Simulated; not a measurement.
# S8Tl4Au2P2Pd, r2SCAN: a self-consistent calculation at fixed positions

Program: an electronic-structure code (development build), plane waves with its own PAW datasets. The cell is a crystal's, with a point defect. It was generated, and needn't be a real material.

## Input

Lengths are in Å, energies in eV and positions fractional. Keys for the starting density, mixing and convergence are left out.

```yaml
crystal:
  lattice:
    - [6.290562, 0.223899, -0.01641]
    - [0.231178, 6.453802, 0.181408]
    - [-0.622909, 0.228162, 8.969238]
  atoms:
    - { symbol: S, position: [0.881827, 0.476863, 0.253186] }
    - { symbol: S, position: [0.116581, 0.956316, 0.775848] }
    - { symbol: S, position: [0.120634, 0.504677, 0.760336] }
    - { symbol: S, position: [0.870495, 0.005737, 0.200704] }
    - { symbol: Tl, position: [0.420592, 0.259548, 0.154921] }
    - { symbol: Tl, position: [0.581453, 0.750364, 0.825044] }
    - { symbol: S, position: [0.304525, 0.234969, 0.502062] }
    - { symbol: S, position: [0.707142, 0.774501, 0.491331] }
    - { symbol: Au, position: [0.017708, 0.507745, 0.985784] }
    - { symbol: Au, position: [0.031041, 0.008095, 0.006588] }
    - { symbol: P, position: [0.28289, 0.277616, 0.721039] }
    - { symbol: P, position: [0.704307, 0.76052, 0.269596] }
    - { symbol: Tl, position: [0.772312, 0.247886, 0.564405] }
    - { symbol: Tl, position: [0.158305, 0.774748, 0.425591] }
    - { symbol: S, position: [0.557915, 0.240391, 0.848028] }
    - { symbol: S, position: [0.457377, 0.742153, 0.147286] }
    - { symbol: Pd, position: [0.582522, 0.458463, 0.346462] }
kpoints:
  mp_grid: { grid: [3, 3, 2], shift: [0.5, 0.5, 0.0] }
magnetization:
  spin_polarized: false
scf:
  occupations: { method: fermi_dirac, width: 0.0204 }
  lower_state_search: "off"
hamiltonian:
  pseudopotentials: { kind: paw }
  xc: r2scan
basis:
  ecutwfc: 500
```

## Result

- Free energy: -87912.3241 eV per cell, -5171.3132 eV per atom (its zero depends on the PAW datasets)
- Energy extrapolated to zero smearing: -87912.3241 eV per cell
- Valence electrons: 166
- k-points at the start of the run: 10
- Spin: not polarised

Electrons near each atom are the smooth valence density's integral over a sphere (radii in Å: S 1.32, Tl 1.40, Au 1.40, P 1.39, Pd 1.40). The spheres may overlap, only waves up to 11 Å⁻¹ are summed, and the values aren't ionic charges.

| Atom | Electrons |
|---|---|
| S 1 | 5.73 |
| S 2 | 5.44 |
| S 3 | 6.03 |
| S 4 | 5.91 |
| Tl 5 | 11.36 |
| Tl 6 | 11.17 |
| S 7 | 5.48 |
| S 8 | 5.54 |
| Au 9 | 17.94 |
| Au 10 | 18.25 |
| P 11 | 5.90 |
| P 12 | 6.34 |
| Tl 13 | 11.33 |
| Tl 14 | 11.22 |
| S 15 | 5.50 |
| S 16 | 5.75 |
| Pd 17 | 18.01 |

Long-wave Fourier components of the smooth valence density, as its integral over the cell times exp(-iG·r), in electrons:

| h k l | d, Å | Re | Im |
|---|---|---|---|
| 0 0 1 | 8.957 | 13.4 | -13.1 |
| 0 1 0 | 6.434 | -13.6 | -3.76 |
| 1 0 0 | 6.261 | 7.63 | 5.38 |
| 0 1 1 | 5.370 | 7.66 | 11.7 |
| 1 0 -1 | 5.322 | 16.3 | -20.9 |
| 0 1 -1 | 5.092 | 7.61 | -7.56 |
| 1 0 1 | 4.960 | 29.5 | -0.78 |
| 1 1 0 | 4.666 | 13.2 | -0.20 |
| 0 0 2 | 4.479 | 12.4 | 14.3 |
| 1 -1 0 | 4.327 | 12.4 | -14.7 |
| 1 1 -1 | 4.164 | -20.3 | 13.0 |
| 1 1 1 | 4.113 | -13.2 | -13.5 |
| 1 -1 -1 | 4.041 | 21.3 | 19.7 |
| 1 0 -2 | 3.779 | 36.4 | -0.03 |

This state isn't known to be the ground state.
